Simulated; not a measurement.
# BO2Cl, HSE06: a self-consistent calculation at fixed positions

Program: an electronic-structure code (development build), plane waves with its own PAW datasets. The system is an isolated atom, molecule or cluster in a periodic box.

## Input

Lengths are in Å, energies in eV and positions fractional. Keys for the starting density, mixing and convergence are left out.

```yaml
crystal:
  lattice:
    - [12.378383, 0.0, 0.0]
    - [0.0, 13.113386, 0.0]
    - [0.0, 0.0, 12.225666]
  atoms:
    - { symbol: B, position: [0.506728832, 0.479137695, 0.50097763] }
    - { symbol: O, position: [0.430633214, 0.463710887, 0.56398752] }
    - { symbol: O, position: [0.538767862, 0.406496289, 0.43601248] }
    - { symbol: Cl, position: [0.569366786, 0.593503711, 0.503958565] }
kpoints:
  mp_grid: { grid: [1, 1, 1], shift: [0, 0, 0] }
magnetization:
  spin_polarized: false
scf:
  occupations: { method: gaussian, width: 0.1028 }
hamiltonian:
  pseudopotentials: { kind: paw }
  xc: hse06
basis:
  ecutwfc: 420
```

## Result

- Free energy: -2366.3976 eV per cell, -591.5994 eV per atom (its zero depends on the PAW datasets)
- Valence electrons: 22
- k-points at the start of the run: 1
- Spin: not polarised

Electrons near each atom are the smooth valence density's integral over a sphere (radii in Å: B 1.15, O 0.95, Cl 1.28). The spheres may overlap, only waves up to 11 Å⁻¹ are summed, and the values aren't ionic charges.

| Atom | Electrons |
|---|---|
| B 1 | 5.86 |
| O 2 | 5.70 |
| O 3 | 5.61 |
| Cl 4 | 6.34 |

Long-wave Fourier components of the smooth valence density, as its integral over the cell times exp(-iG·r), in electrons:

| h k l | d, Å | Re | Im |
|---|---|---|---|
| 0 1 0 | 13.113 | -19.1 | -1.37 |
| 1 0 0 | 12.378 | -19.9 | 1.82 |
| 0 0 1 | 12.226 | -20.3 | 0.18 |
| 1 1 0 | 9.002 | 16.0 | 0.40 |
| 1 -1 0 | 9.002 | 18.5 | -2.61 |
| 0 1 1 | 8.942 | 16.8 | 0.54 |
| 0 1 -1 | 8.942 | 18.4 | 1.52 |
| 1 0 1 | 8.698 | 19.9 | -1.81 |
| 1 0 -1 | 8.698 | 16.9 | -1.80 |
| 1 1 1 | 7.249 | -15.2 | -0.31 |
| 1 1 -1 | 7.249 | -14.2 | 0.21 |
| 1 -1 1 | 7.249 | -19.3 | 3.18 |
| 1 -1 -1 | 7.249 | -15.0 | 1.44 |
| 0 2 0 | 6.557 | 11.8 | 2.85 |

This state isn't known to be the ground state.
